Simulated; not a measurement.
# Bi4S10Ge2, r2SCAN: a self-consistent calculation at fixed positions

Program: an electronic-structure code (development build), plane waves with its own PAW datasets. The cell is a known structure type with other elements put in, at an estimated volume. It was generated, and needn't be a real material.

## Input

Lengths are in Å, energies in eV and positions fractional. Keys for the starting density, mixing and convergence are left out.

```yaml
crystal:
  lattice:
    - [0.0, 6.337481, 0.0]
    - [9.037803, -3.16874, 0.0]
    - [0.0, 0.0, -6.202493]
  atoms:
    - { symbol: Bi, position: [0.38585, 0.33554, 0.75] }
    - { symbol: Bi, position: [0.61415, 0.66446, 0.25] }
    - { symbol: Bi, position: [0.05031, 0.66446, 0.75] }
    - { symbol: Bi, position: [0.94969, 0.33554, 0.25] }
    - { symbol: S, position: [0.579, 0.0, 0.471] }
    - { symbol: S, position: [0.421, 0.0, 0.971] }
    - { symbol: S, position: [0.2638, 0.1916, 0.334] }
    - { symbol: S, position: [0.7362, 0.8084, 0.834] }
    - { symbol: S, position: [0.0722, 0.8084, 0.334] }
    - { symbol: S, position: [0.9278, 0.1916, 0.834] }
    - { symbol: Ge, position: [0.6862, 0.0, 0.7874] }
    - { symbol: Ge, position: [0.3138, 0.0, 0.2874] }
    - { symbol: S, position: [0.735, 0.506, 0.525] }
    - { symbol: S, position: [0.265, 0.494, 0.025] }
    - { symbol: S, position: [0.229, 0.494, 0.525] }
    - { symbol: S, position: [0.771, 0.506, 0.025] }
kpoints:
  mp_grid: { grid: [3, 2, 3], shift: [0.5, 0.0, 0.5] }
magnetization:
  spin_polarized: false
scf:
  occupations: { method: fermi_dirac }
  lower_state_search: "off"
hamiltonian:
  pseudopotentials: { kind: paw }
  xc: r2scan
basis:
  ecutwfc: 500
```

## Result

- Free energy: -67308.1746 eV per cell, -4206.7609 eV per atom (its zero depends on the PAW datasets)
- Energy extrapolated to zero smearing: -67308.1745 eV per cell
- Valence electrons: 148
- k-points at the start of the run: 8
- Spin: not polarised

Electrons near each atom are the smooth valence density's integral over a sphere (radii in Å: Bi 1.40, S 1.32, Ge 1.40). The spheres may overlap, only waves up to 11 Å⁻¹ are summed, and the values aren't ionic charges.

| Atom | Electrons |
|---|---|
| Bi 1 | 12.74 |
| Bi 2 | 12.74 |
| Bi 3 | 12.74 |
| Bi 4 | 12.74 |
| S 5 | 5.79 |
| S 6 | 5.79 |
| S 7 | 5.63 |
| S 8 | 5.63 |
| S 9 | 5.63 |
| S 10 | 5.63 |
| Ge 11 | 14.39 |
| Ge 12 | 14.39 |
| S 13 | 5.51 |
| S 14 | 5.51 |
| S 15 | 5.51 |
| S 16 | 5.51 |

Long-wave Fourier components of the smooth valence density, as its integral over the cell times exp(-iG·r), in electrons:

| h k l | d, Å | Re | Im |
|---|---|---|---|
| 0 1 0 | 9.038 | -4.59 | 0.00 |
| 1 0 0 | 5.981 | -5.02 | 0.00 |
| 1 -1 0 | 5.981 | -5.02 | 0.00 |
| 0 2 0 | 4.519 | 14.9 | 0.00 |
| 1 1 0 | 4.367 | -27.1 | 0.00 |
| 1 -2 0 | 4.367 | -27.1 | 0.00 |
| 1 0 1 | 4.305 | -9.29 | 6.87 |
| 1 0 -1 | 4.305 | 9.29 | 6.87 |
| 1 -1 1 | 4.305 | -9.29 | 6.87 |
| 1 -1 -1 | 4.305 | 9.29 | 6.87 |
| 1 1 1 | 3.571 | -51.6 | 0.08 |
| 1 1 -1 | 3.571 | 51.6 | 0.08 |
| 1 -2 1 | 3.571 | -51.6 | 0.08 |
| 1 -2 -1 | 3.571 | 51.6 | 0.08 |

This state isn't known to be the ground state.
